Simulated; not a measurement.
# Y3Ga3Mg3, LDA with spin-orbit coupling: a self-consistent calculation at fixed positions

Program: an electronic-structure code (development build), plane waves with its own PAW datasets. The cell is strained, with displaced atoms. It was generated, and needn't be a real material.

## Input

Lengths are in Å, energies in eV and positions fractional. Keys for the starting density, mixing and convergence are left out.

```yaml
crystal:
  lattice:
    - [3.636303, 6.336495, -0.007749]
    - [-3.611697, 6.322288, -0.01567]
    - [0.004817, -0.008223, 4.431946]
  atoms:
    - { symbol: "Y", position: [0.592607, 0.401559, 0.56089] }
    - { symbol: "Y", position: [0.428069, 0.996919, 0.504183] }
    - { symbol: "Y", position: [0.995516, 0.57166, 0.469194] }
    - { symbol: Ga, position: [0.339291, 0.327961, 0.027247] }
    - { symbol: Ga, position: [0.684538, 0.661836, 0.991901] }
    - { symbol: Ga, position: [0.987877, 0.991311, 0.511998] }
    - { symbol: Mg, position: [0.23759, 0.775127, 0.997547] }
    - { symbol: Mg, position: [0.780824, 0.001344, 0.992335] }
    - { symbol: Mg, position: [0.014241, 0.230106, 0.970537] }
kpoints:
  mp_grid: { grid: [3, 3, 4], shift: [0.0, 0.0, 0.0] }
magnetization:
  noncollinear: true
  spin_orbit: true
scf:
  occupations: { method: gaussian, width: 0.0153 }
hamiltonian:
  pseudopotentials: { kind: paw_fr }
  xc: lda
basis:
  ecutwfc: 420
```

## Result

- Free energy: -28069.0674 eV per cell, -3118.7853 eV per atom (its zero depends on the PAW datasets)
- Energy extrapolated to zero smearing: -28069.0672 eV per cell
- Valence electrons: 102
- k-points at the start of the run: 19
- Spin: spinor wavefunctions, with every site's spin moment under 0.01 μB

Electrons near each atom are the smooth valence density's integral over a sphere (radii in Å: Y 1.40, Ga 1.40, Mg 1.40). The spheres may overlap, only waves up to 11 Å⁻¹ are summed, and the values aren't ionic charges.

| Atom | Electrons |
|---|---|
| Y 1 | 8.85 |
| Y 2 | 8.82 |
| Y 3 | 8.84 |
| Ga 4 | 12.11 |
| Ga 5 | 12.12 |
| Ga 6 | 12.20 |
| Mg 7 | 9.00 |
| Mg 8 | 9.09 |
| Mg 9 | 9.04 |

Long-wave Fourier components of the smooth valence density, as its integral over the cell times exp(-iG·r), in electrons:

| h k l | d, Å | Re | Im |
|---|---|---|---|
| 1 1 0 | 6.329 | 2.97 | 1.13 |
| 1 0 0 | 6.301 | 5.56 | 2.07 |
| 0 1 0 | 6.279 | 5.12 | -0.99 |
| 0 0 1 | 4.432 | 13.7 | 3.14 |
| 2 1 0 | 3.653 | 14.9 | -1.84 |
| 1 2 0 | 3.640 | 19.4 | 3.66 |
| 1 1 -1 | 3.637 | -9.03 | -6.44 |
| 0 1 -1 | 3.627 | -7.24 | -1.34 |
| 1 0 1 | 3.625 | -8.59 | -1.82 |
| 1 0 -1 | 3.625 | -1.98 | -0.99 |
| 1 1 1 | 3.624 | -2.28 | 3.42 |
| 1 -1 0 | 3.624 | 16.6 | -0.16 |
| 0 1 1 | 3.615 | -4.84 | 1.07 |
| 2 2 0 | 3.165 | 6.64 | 5.07 |

This state isn't known to be the ground state.
